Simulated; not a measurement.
# NaF6P, PBE: a self-consistent calculation at fixed positions

Program: an electronic-structure code (development build), plane waves with its own PAW datasets. The cell is strained, with displaced atoms. It was generated, and needn't be a real material.

## Input

Lengths are in Å, energies in eV and positions fractional. Keys for the starting density, mixing and convergence are left out.

```yaml
crystal:
  lattice:
    - [0.018029, 3.844224, 3.762709]
    - [3.868235, -0.077969, 3.858707]
    - [3.757134, 3.829122, 0.033132]
  atoms:
    - { symbol: Na, position: [0.517475, 0.493425, 0.488922] }
    - { symbol: F, position: [0.809856, 0.199768, 0.198432] }
    - { symbol: F, position: [0.21491, 0.79277, 0.196704] }
    - { symbol: F, position: [0.176909, 0.797695, 0.824531] }
    - { symbol: F, position: [0.79017, 0.191002, 0.806344] }
    - { symbol: F, position: [0.195083, 0.195365, 0.805557] }
    - { symbol: F, position: [0.795873, 0.785713, 0.216541] }
    - { symbol: P, position: [0.014292, 0.990497, 0.993256] }
kpoints:
  mp_grid: { grid: [4, 4, 4], shift: [0.0, 0.0, 0.5] }
magnetization:
  spin_polarized: false
scf:
  occupations: { method: fermi_dirac }
  lower_state_search: "off"
hamiltonian:
  pseudopotentials: { kind: paw }
  xc: pbe
basis:
  ecutwfc: 420
```

## Result

- Free energy: -7095.1020 eV per cell, -886.8878 eV per atom (its zero depends on the PAW datasets)
- Energy extrapolated to zero smearing: -7095.1020 eV per cell
- Valence electrons: 56
- k-points at the start of the run: 32
- Spin: not polarised

Electrons near each atom are the smooth valence density's integral over a sphere (radii in Å: Na 1.40, F 0.96, P 1.39). The spheres may overlap, only waves up to 11 Å⁻¹ are summed, and the values aren't ionic charges.

| Atom | Electrons |
|---|---|
| Na 1 | 8.35 |
| F 2 | 6.90 |
| F 3 | 6.91 |
| F 4 | 7.07 |
| F 5 | 6.89 |
| F 6 | 6.99 |
| F 7 | 6.89 |
| P 8 | 14.23 |

Long-wave Fourier components of the smooth valence density, as its integral over the cell times exp(-iG·r), in electrons:

| h k l | d, Å | Re | Im |
|---|---|---|---|
| 0 1 0 | 4.526 | 6.53 | 0.27 |
| 1 1 1 | 4.406 | 5.90 | 0.10 |
| 1 0 0 | 4.375 | 7.09 | 0.98 |
| 0 0 1 | 4.353 | 7.64 | -1.14 |
| 1 0 1 | 3.874 | 23.5 | -1.01 |
| 0 1 1 | 3.801 | 24.3 | 1.99 |
| 1 1 0 | 3.792 | 23.4 | -0.42 |
| 1 -1 0 | 2.746 | 1.26 | -1.16 |
| 0 1 -1 | 2.732 | 0.96 | -0.98 |
| 1 2 1 | 2.731 | 0.72 | 0.61 |
| 2 1 1 | 2.689 | 0.30 | -1.08 |
| 1 1 2 | 2.682 | 1.29 | 0.63 |
| 1 0 -1 | 2.640 | 2.04 | -2.99 |
| 1 -1 1 | 2.361 | -7.18 | 0.60 |

This state isn't known to be the ground state.
